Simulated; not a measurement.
# CuHg2Ti, PBE: a self-consistent calculation at fixed positions

Program: an electronic-structure code (development build), plane waves with its own PAW datasets. The cell is strained, with displaced atoms. It was generated, and needn't be a real material.

## Input

Lengths are in Å, energies in eV and positions fractional. Keys for the starting density, mixing and convergence are left out.

```yaml
crystal:
  lattice:
    - [-0.002091, 3.124404, 3.032504]
    - [3.06827, -0.033201, 3.063614]
    - [3.059457, 3.146702, -0.024389]
  atoms:
    - { symbol: Cu, position: [0.537593, 0.47419, 0.496226] }
    - { symbol: Hg, position: [0.764123, 0.816297, 0.730764] }
    - { symbol: Hg, position: [0.054918, 0.05659, 0.949982] }
    - { symbol: Ti, position: [0.187091, 0.273074, 0.232911] }
kpoints:
  mp_grid: { grid: [5, 5, 5], shift: [0.0, 0.5, 0.0] }
magnetization:
  spin_polarized: true
  magnetic_field: 7.25
scf:
  occupations: { method: fermi_dirac }
hamiltonian:
  pseudopotentials: { kind: paw }
  xc: pbe
basis:
  ecutwfc: 420
```

## Result

- Free energy: -36748.2555 eV per cell, -9187.0639 eV per atom (its zero depends on the PAW datasets)
- Energy extrapolated to zero smearing: -36748.2220 eV per cell
- Valence electrons: 71
- k-points at the start of the run: 63
- Spin: collinear, with every site's spin moment under 0.01 μB

Electrons near each atom are the smooth valence density's integral over a sphere (radii in Å: Cu 1.40, Hg 1.40, Ti 1.40). The spheres may overlap, only waves up to 11 Å⁻¹ are summed, and the values aren't ionic charges.

| Atom | Electrons |
|---|---|
| Cu 1 | 18.99 |
| Hg 2 | 19.07 |
| Hg 3 | 19.21 |
| Ti 4 | 11.37 |

Long-wave Fourier components of the smooth valence density, as its integral over the cell times exp(-iG·r), in electrons:

| h k l | d, Å | Re | Im |
|---|---|---|---|
| 0 1 0 | 3.598 | 2.43 | -2.72 |
| 0 0 1 | 3.584 | -2.98 | 9.83 |
| 1 0 0 | 3.550 | 2.59 | 5.35 |
| 1 1 1 | 3.547 | -10.8 | -9.88 |
| 1 0 1 | 3.152 | 7.90 | -7.70 |
| 0 1 1 | 3.065 | 7.56 | 6.18 |
| 1 1 0 | 3.060 | 6.07 | -5.04 |
| 0 1 -1 | 2.215 | 32.1 | -9.83 |
| 1 -1 0 | 2.201 | 33.2 | 1.02 |
| 1 1 2 | 2.193 | 34.3 | -0.86 |
| 2 1 1 | 2.176 | 29.7 | -9.62 |
| 1 2 1 | 2.168 | 29.6 | -9.64 |
| 1 0 -1 | 2.163 | 32.0 | -8.71 |
| 1 -1 1 | 1.902 | -3.71 | 9.00 |

This state isn't known to be the ground state.
